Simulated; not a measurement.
# Ni2Ru4, r2SCAN: a self-consistent calculation at fixed positions

Program: an electronic-structure code (development build), plane waves with its own PAW datasets. The cell is a known structure type with other elements put in, at an estimated volume. It was generated, and needn't be a real material.

## Input

Lengths are in Å, energies in eV and positions fractional. Keys for the starting density, mixing and convergence are left out.

```yaml
crystal:
  lattice:
    - [-2.944306, 2.944306, 2.414285]
    - [2.944306, -2.944306, 2.414285]
    - [2.944306, 2.944306, -2.414285]
  atoms:
    - { symbol: Ni, position: [0.25, 0.25, 0.0] }
    - { symbol: Ni, position: [0.75, 0.75, 0.0] }
    - { symbol: Ru, position: [0.663, 0.163, 0.826] }
    - { symbol: Ru, position: [0.163, 0.337, 0.5] }
    - { symbol: Ru, position: [0.337, 0.837, 0.174] }
    - { symbol: Ru, position: [0.837, 0.663, 0.5] }
kpoints:
  mp_grid: { grid: [5, 5, 4], shift: [0.0, 0.0, 0.0] }
magnetization:
  spin_polarized: false
scf:
  occupations: { method: fermi_dirac, width: 0.0163 }
  lower_state_search: "off"
hamiltonian:
  pseudopotentials: { kind: paw }
  xc: r2scan
basis:
  ecutwfc: 500
```

## Result

- Free energy: -35250.5769 eV per cell, -5875.0961 eV per atom (its zero depends on the PAW datasets)
- Energy extrapolated to zero smearing: -35250.5718 eV per cell
- Valence electrons: 100
- k-points at the start of the run: 33
- Spin: not polarised

Electrons near each atom are the smooth valence density's integral over a sphere (radii in Å: Ni 1.38, Ru 1.40). The spheres may overlap, only waves up to 11 Å⁻¹ are summed, and the values aren't ionic charges.

| Atom | Electrons |
|---|---|
| Ni 1 | 18.32 |
| Ni 2 | 18.32 |
| Ru 3 | 15.09 |
| Ru 4 | 15.09 |
| Ru 5 | 15.09 |
| Ru 6 | 15.09 |

Long-wave Fourier components of the smooth valence density, as its integral over the cell times exp(-iG·r), in electrons:

| h k l | d, Å | Re | Im |
|---|---|---|---|
| 0 0 1 | 4.164 | 17.7 | 0.00 |
| 1 -1 0 | 4.164 | 17.7 | 0.00 |
| 1 -1 1 | 2.944 | 9.60 | 0.00 |
| 1 -1 -1 | 2.944 | 9.60 | 0.00 |
| 1 1 -1 | 2.414 | 6.25 | 0.00 |
| 0 1 1 | 2.312 | 21.6 | 0.00 |
| 0 1 -2 | 2.312 | -21.7 | 0.00 |
| 1 0 1 | 2.312 | -21.6 | 0.00 |
| 1 0 -2 | 2.312 | 21.7 | 0.00 |
| 1 -2 0 | 2.312 | -21.6 | 0.00 |
| 1 -2 1 | 2.312 | 21.6 | 0.00 |
| 2 -1 0 | 2.312 | 21.6 | 0.00 |
| 2 -1 -1 | 2.312 | -21.6 | 0.00 |
| 0 2 -1 | 2.089 | -28.3 | 0.00 |

This state isn't known to be the ground state.
